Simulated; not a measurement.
# RbO3Cl, revPBE0: a self-consistent calculation at fixed positions

Program: an electronic-structure code (development build), plane waves with its own PAW datasets. The cell is strained, with displaced atoms. It was generated, and needn't be a real material.

## Input

Lengths are in Å, energies in eV and positions fractional. Keys for the starting density, mixing and convergence are left out.

```yaml
crystal:
  lattice:
    - [2.967445, 1.723791, 2.768351]
    - [-2.971094, 1.693681, 2.791867]
    - [-0.0279, -3.516791, 2.844222]
  atoms:
    - { symbol: Rb, position: [0.99563, 0.989116, 0.980781] }
    - { symbol: O, position: [0.505769, 0.162525, 0.49928] }
    - { symbol: O, position: [0.558699, 0.541585, 0.14169] }
    - { symbol: O, position: [0.124859, 0.539125, 0.516996] }
    - { symbol: Cl, position: [0.468142, 0.466608, 0.480279] }
kpoints:
  mp_grid: { grid: [3, 3, 3], shift: [0, 0, 0] }
magnetization:
  spin_polarized: false
scf:
  occupations: { method: fermi_dirac }
hamiltonian:
  pseudopotentials: { kind: paw }
  xc: revpbe0
basis:
  ecutwfc: 420
```

## Result

The hybrid ran on the mesh above. Its free energy and density were then corrected to a 4×4×4 mesh, by adding the change that a revPBE run showed between the two meshes.

- Free energy: -6055.1645 eV per cell, -1211.0329 eV per atom (its zero depends on the PAW datasets)
- Valence electrons: 34
- k-points at the start of the run: 14
- Spin: not polarised

Electrons near each atom are the smooth valence density's integral over a sphere (radii in Å: Rb 1.40, O 0.95, Cl 1.28). The spheres may overlap, only waves up to 11 Å⁻¹ are summed, and the values aren't ionic charges.

| Atom | Electrons |
|---|---|
| Rb 1 | 7.47 |
| O 2 | 6.23 |
| O 3 | 5.84 |
| O 4 | 5.89 |
| Cl 5 | 9.47 |

Long-wave Fourier components of the smooth valence density, as its integral over the cell times exp(-iG·r), in electrons:

| h k l | d, Å | Re | Im |
|---|---|---|---|
| 0 0 1 | 4.485 | -5.85 | -3.44 |
| 1 0 0 | 4.376 | -5.00 | -2.34 |
| 0 1 0 | 4.375 | -6.10 | -2.29 |
| 0 1 1 | 3.294 | 7.92 | 8.66 |
| 1 0 1 | 3.262 | 8.17 | 9.72 |
| 1 1 0 | 3.236 | 6.81 | 7.04 |
| 1 0 -1 | 3.017 | 4.35 | 0.26 |
| 0 1 -1 | 2.991 | 5.71 | 0.63 |
| 1 -1 0 | 2.969 | 5.31 | -2.10 |
| 1 1 1 | 2.801 | 5.42 | -12.3 |
| 1 -1 -1 | 2.490 | 9.25 | 4.11 |
| 1 1 -1 | 2.478 | 8.86 | -6.21 |
| 1 -1 1 | 2.462 | 8.03 | -2.21 |
| 0 0 2 | 2.243 | 10.4 | -3.35 |

This state isn't known to be the ground state.
